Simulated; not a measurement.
# Mg2Dy4Si4, PBE: a self-consistent calculation at fixed positions

Program: an electronic-structure code (development build), plane waves with its own PAW datasets. The cell is strained, with displaced atoms. It was generated, and needn't be a real material.

## Input

Lengths are in Å, energies in eV and positions fractional. Keys for the starting density, mixing and convergence are left out.

```yaml
crystal:
  lattice:
    - [7.251984, -0.005807, -0.014999]
    - [-0.005807, 7.253771, -0.044166]
    - [-0.008805, -0.025928, 4.161243]
  atoms:
    - { symbol: Mg, position: [0.022436, 0.960358, 0.038487] }
    - { symbol: Mg, position: [0.487641, 0.505584, 0.919257] }
    - { symbol: Dy, position: [0.16012, 0.719043, 0.47526] }
    - { symbol: Dy, position: [0.327554, 0.172785, 0.447083] }
    - { symbol: Dy, position: [0.820632, 0.318837, 0.51385] }
    - { symbol: Dy, position: [0.673634, 0.842305, 0.596687] }
    - { symbol: Si, position: [0.361457, 0.870653, 0.017828] }
    - { symbol: Si, position: [0.096378, 0.432397, 0.960705] }
    - { symbol: Si, position: [0.600764, 0.090955, 0.972471] }
    - { symbol: Si, position: [0.844856, 0.6412, 0.918416] }
kpoints:
  mp_grid: { grid: [3, 3, 4], shift: [0.5, 0.5, 0.5] }
magnetization:
  spin_polarized: false
scf:
  occupations: { method: fermi_dirac }
  lower_state_search: "off"
hamiltonian:
  pseudopotentials: { kind: paw }
  xc: pbe
basis:
  ecutwfc: 420
```

## Result

- Free energy: -48800.8647 eV per cell, -4880.0865 eV per atom (its zero depends on the PAW datasets)
- Energy extrapolated to zero smearing: -48799.3614 eV per cell
- Valence electrons: 116
- k-points at the start of the run: 18
- Spin: not polarised

Electrons near each atom are the smooth valence density's integral over a sphere (radii in Å: Mg 1.40, Dy 1.40, Si 1.40). The spheres may overlap, only waves up to 11 Å⁻¹ are summed, and the values aren't ionic charges.

| Atom | Electrons |
|---|---|
| Mg 1 | 9.12 |
| Mg 2 | 8.95 |
| Dy 3 | 18.06 |
| Dy 4 | 17.93 |
| Dy 5 | 17.90 |
| Dy 6 | 18.26 |
| Si 7 | 3.58 |
| Si 8 | 3.32 |
| Si 9 | 3.55 |
| Si 10 | 3.62 |

Long-wave Fourier components of the smooth valence density, as its integral over the cell times exp(-iG·r), in electrons:

| h k l | d, Å | Re | Im |
|---|---|---|---|
| 0 1 0 | 7.253 | 7.02 | 4.95 |
| 1 0 0 | 7.252 | 0.35 | -0.60 |
| 1 -1 0 | 5.133 | -4.11 | -7.62 |
| 1 1 0 | 5.124 | 0.68 | 1.78 |
| 0 0 1 | 4.161 | -34.4 | 6.53 |
| 0 1 -1 | 3.629 | 4.23 | 8.24 |
| 0 2 0 | 3.627 | -20.4 | 9.70 |
| 2 0 0 | 3.626 | -16.2 | -2.72 |
| 1 0 -1 | 3.616 | 13.8 | 6.07 |
| 1 0 1 | 3.603 | -16.7 | -8.03 |
| 0 1 1 | 3.590 | -10.9 | -0.05 |
| 1 1 -1 | 3.249 | 15.0 | 4.50 |
| 1 -2 0 | 3.246 | 24.9 | -2.77 |
| 2 -1 0 | 3.245 | -40.8 | -8.92 |

This state isn't known to be the ground state.
